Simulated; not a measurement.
# Li2CaF8Hf, a composed functional: a self-consistent calculation at fixed positions

Program: an electronic-structure code (development build), plane waves with its own PAW datasets. The cell is strained, with displaced atoms. It was generated, and needn't be a real material.

## Input

Lengths are in Å, energies in eV and positions fractional. Keys for the starting density, mixing and convergence are left out.

```yaml
crystal:
  lattice:
    - [-0.034243, 5.031384, 0.003038]
    - [5.088703, -0.034243, -0.007287]
    - [2.53474, 2.495439, -5.256384]
  atoms:
    - { symbol: Li, position: [0.484901, 0.503143, 0.008876] }
    - { symbol: Ca, position: [0.027928, 0.994275, 0.993148] }
    - { symbol: F, position: [0.5425, 0.714943, 0.177323] }
    - { symbol: F, position: [0.286176, 0.74757, 0.813526] }
    - { symbol: F, position: [0.263758, 0.105863, 0.183195] }
    - { symbol: F, position: [0.873983, 0.429446, 0.831558] }
    - { symbol: F, position: [0.034745, 0.6187, 0.335034] }
    - { symbol: F, position: [0.389513, 0.359672, 0.659044] }
    - { symbol: F, position: [0.617019, 0.047713, 0.347039] }
    - { symbol: F, position: [0.94949, 0.005438, 0.656085] }
    - { symbol: Hf, position: [0.235478, 0.765426, 0.499176] }
    - { symbol: Li, position: [0.760315, 0.23619, 0.486712] }
kpoints:
  mp_grid: { grid: [4, 4, 4], shift: [0.5, 0.5, 0.5] }
magnetization:
  spin_polarized: false
scf:
  occupations: { method: cold, width: 0.0133 }
  lower_state_search: "off"
hamiltonian:
  pseudopotentials: { kind: paw }
  xc: { exchange: r2scan, correlation: pbe }
basis:
  ecutwfc: 500
```

## Result

- Free energy: -24463.5190 eV per cell, -2038.6266 eV per atom (its zero depends on the PAW datasets)
- Energy extrapolated to zero smearing: -24463.5190 eV per cell
- Valence electrons: 98
- k-points at the start of the run: 32
- Spin: not polarised

Electrons near each atom are the smooth valence density's integral over a sphere (radii in Å: Li 1.40, Ca 1.40, F 0.96, Hf 1.40). The spheres may overlap, only waves up to 11 Å⁻¹ are summed, and the values aren't ionic charges.

| Atom | Electrons |
|---|---|
| Li 1 | 3.49 |
| Ca 2 | 8.67 |
| F 3 | 6.81 |
| F 4 | 6.84 |
| F 5 | 6.85 |
| F 6 | 6.79 |
| F 7 | 6.84 |
| F 8 | 6.79 |
| F 9 | 6.83 |
| F 10 | 6.82 |
| Hf 11 | 24.28 |
| Li 12 | 3.75 |

Long-wave Fourier components of the smooth valence density, as its integral over the cell times exp(-iG·r), in electrons:

| h k l | d, Å | Re | Im |
|---|---|---|---|
| 0 0 1 | 5.254 | -17.1 | -0.22 |
| 0 1 1 | 4.585 | 3.99 | -21.6 |
| 0 1 0 | 4.575 | 8.81 | 22.2 |
| 1 0 0 | 4.540 | 5.99 | -25.7 |
| 1 0 1 | 4.536 | 2.16 | 23.0 |
| 1 -1 0 | 3.602 | -16.9 | -4.27 |
| 1 1 1 | 3.554 | -14.0 | -0.26 |
| 1 -1 -1 | 2.975 | 23.8 | -1.45 |
| 1 -1 1 | 2.967 | 22.6 | 4.28 |
| 1 1 2 | 2.945 | 22.5 | -2.00 |
| 1 1 0 | 2.942 | 25.1 | -0.30 |
| 0 1 2 | 2.889 | -0.37 | 5.86 |
| 0 1 -1 | 2.881 | -5.70 | -5.19 |
| 1 0 -1 | 2.876 | -1.62 | 4.34 |

This state isn't known to be the ground state.
